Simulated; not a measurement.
# Mn4Si4, PBE: a self-consistent calculation at fixed positions

Program: an electronic-structure code (development build), plane waves with its own PAW datasets. The cell matches entry 9013971 of the Crystallography Open Database, at 0.963 times its volume per atom.

## Input

Lengths are in Å, energies in eV and positions fractional. Keys for the starting density, mixing and convergence are left out.

```yaml
crystal:
  lattice:
    - [4.49941902, 0.0, 0.0]
    - [0.0, 4.49941902, 0.0]
    - [0.0, 0.0, 4.49941902]
  atoms:
    - { symbol: Mn, position: [0.1383, 0.1383, 0.1383], spin: 4.5, spin_axis: [1.0, 0.0, 0.0] }
    - { symbol: Mn, position: [0.3617, 0.8617, 0.6383], spin: 4.5, spin_axis: [-0.5, 0.86602, 0.0] }
    - { symbol: Mn, position: [0.6383, 0.3617, 0.8617], spin: 4.5, spin_axis: [-0.49999, -0.86603, 0.0] }
    - { symbol: Mn, position: [0.8617, 0.6383, 0.3617], spin: 4.5, spin_axis: [1.0, 1.0e-05, 0.0] }
    - { symbol: Si, position: [0.8461, 0.8461, 0.8461] }
    - { symbol: Si, position: [0.6539, 0.1539, 0.3461] }
    - { symbol: Si, position: [0.3461, 0.6539, 0.1539] }
    - { symbol: Si, position: [0.1539, 0.3461, 0.6539] }
kpoints:
  mp_grid: { grid: [4, 4, 4], shift: [0.0, 0.0, 0.0] }
magnetization:
  noncollinear: true
  spin_orbit: false
scf:
  occupations: { method: fermi_dirac }
hamiltonian:
  pseudopotentials: { kind: paw }
  xc: pbe
basis:
  ecutwfc: 420
```

## Result

- Free energy: -18142.3589 eV per cell, -2267.7949 eV per atom (its zero depends on the PAW datasets)
- Energy extrapolated to zero smearing: -18142.2698 eV per cell
- Valence electrons: 76
- k-points at the start of the run: 36
- Spin: spinor wavefunctions
- Total spin moment of the cell: about (3.8, 0.0, 0.0) μB

Electrons near each atom are the smooth valence density's integral over a sphere (radii in Å: Mn 1.40, Si 1.40). The spheres may overlap, only waves up to 11 Å⁻¹ are summed, and the values aren't ionic charges. The spin moments are the program's own, under a smooth weight round each atom that overlaps its neighbours', so an atom can show some of a neighbour's spin and they needn't add up to the total.

| Atom | Electrons | Spin moment (x, y, z), μB |
|---|---|---|
| Mn 1 | 15.28 | 0.93, 0.00, 0.00 |
| Mn 2 | 15.28 | 0.93, 0.00, 0.00 |
| Mn 3 | 15.28 | 0.93, 0.00, 0.00 |
| Mn 4 | 15.28 | 0.93, 0.00, 0.00 |
| Si 5 | 4.03 | 0.00, 0.00, 0.00 |
| Si 6 | 4.03 | 0.00, 0.00, 0.00 |
| Si 7 | 4.03 | 0.00, 0.00, 0.00 |
| Si 8 | 4.03 | 0.00, 0.00, 0.00 |

Long-wave Fourier components of the smooth valence density, as its integral over the cell times exp(-iG·r), in electrons:

| h k l | d, Å | Re | Im |
|---|---|---|---|
| 0 1 1 | 3.182 | 0.00 | -19.0 |
| 0 1 -1 | 3.182 | 0.00 | -19.0 |
| 1 0 1 | 3.182 | 0.00 | -19.0 |
| 1 0 -1 | 3.182 | 0.00 | 19.0 |
| 1 1 0 | 3.182 | 0.00 | -19.0 |
| 1 -1 0 | 3.182 | 0.00 | -19.0 |
| 1 1 1 | 2.598 | 10.7 | 15.3 |
| 1 1 -1 | 2.598 | 10.7 | -15.3 |
| 1 -1 1 | 2.598 | 10.7 | -15.3 |
| 1 -1 -1 | 2.598 | 10.7 | 15.3 |
| 0 0 2 | 2.250 | -5.90 | 0.00 |
| 0 2 0 | 2.250 | -5.90 | 0.00 |
| 2 0 0 | 2.250 | -5.90 | 0.00 |
| 0 1 2 | 2.012 | 0.00 | -18.9 |

This state isn't known to be the ground state.
